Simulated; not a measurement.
# Cr2Fe2O6, HSE06: a self-consistent calculation at fixed positions

Program: an electronic-structure code (development build), plane waves with its own PAW datasets. The cell is strained, with displaced atoms. It was generated, and needn't be a real material.

## Input

Lengths are in Å, energies in eV and positions fractional. Keys for the starting density, mixing and convergence are left out.

```yaml
crystal:
  lattice:
    - [2.446229, 4.283931, 0.070542]
    - [-2.588005, 4.365786, -0.044372]
    - [-2.435406, 1.496394, 4.41985]
  atoms:
    - { symbol: Cr, position: [0.34364, 0.282986, 0.06956] }
    - { symbol: Cr, position: [0.64229, 0.700577, 0.954085] }
    - { symbol: Fe, position: [0.166729, 0.706473, 0.439048] }
    - { symbol: Fe, position: [0.83633, 0.27206, 0.574383] }
    - { symbol: O, position: [0.571171, 0.147615, 0.764277] }
    - { symbol: O, position: [0.271534, 0.819783, 0.706729] }
    - { symbol: O, position: [0.964925, 0.485078, 0.766275] }
    - { symbol: O, position: [0.490924, 0.830339, 0.211813] }
    - { symbol: O, position: [0.706192, 0.198298, 0.239952] }
    - { symbol: O, position: [0.02705, 0.521296, 0.213561] }
kpoints:
  mp_grid: { grid: [3, 3, 2], shift: [0, 0, 0] }
magnetization:
  spin_polarized: false
scf:
  occupations: { method: fermi_dirac, width: 0.0145 }
hamiltonian:
  pseudopotentials: { kind: paw }
  xc: hse06
basis:
  ecutwfc: 420
```

## Result

The hybrid ran on the mesh above. Its free energy and density were then corrected to a 4×5×4 mesh, by adding the change that a PBE run showed between the two meshes.

- Free energy: -19108.6151 eV per cell, -1910.8615 eV per atom (its zero depends on the PAW datasets)
- Valence electrons: 96
- k-points at the start of the run: 10
- Spin: not polarised

Electrons near each atom are the smooth valence density's integral over a sphere (radii in Å: Cr 1.40, Fe 1.40, O 0.95). The spheres may overlap, only waves up to 11 Å⁻¹ are summed, and the values aren't ionic charges.

| Atom | Electrons |
|---|---|
| Cr 1 | 14.79 |
| Cr 2 | 14.84 |
| Fe 3 | 15.75 |
| Fe 4 | 16.07 |
| O 5 | 5.81 |
| O 6 | 5.74 |
| O 7 | 5.74 |
| O 8 | 5.87 |
| O 9 | 5.75 |
| O 10 | 5.79 |

Long-wave Fourier components of the smooth valence density, as its integral over the cell times exp(-iG·r), in electrons:

| h k l | d, Å | Re | Im |
|---|---|---|---|
| 0 0 1 | 4.469 | -1.12 | -0.36 |
| 0 1 1 | 4.144 | 1.74 | 0.94 |
| 1 0 0 | 4.135 | -1.31 | 1.35 |
| 1 1 0 | 4.106 | 1.21 | 0.31 |
| 0 1 0 | 3.749 | -11.2 | -0.28 |
| 1 1 1 | 3.645 | -20.1 | 1.11 |
| 1 0 -1 | 3.542 | -12.9 | -0.14 |
| 1 0 1 | 2.697 | -27.4 | 3.72 |
| 1 1 -1 | 2.640 | -35.9 | -4.88 |
| 0 1 2 | 2.622 | -27.4 | 1.80 |
| 1 2 1 | 2.537 | 23.9 | 2.04 |
| 1 -1 -1 | 2.514 | 28.1 | 2.50 |
| 2 1 0 | 2.466 | 23.2 | 2.31 |
| 0 1 -1 | 2.330 | -3.73 | -1.64 |

This state isn't known to be the ground state.
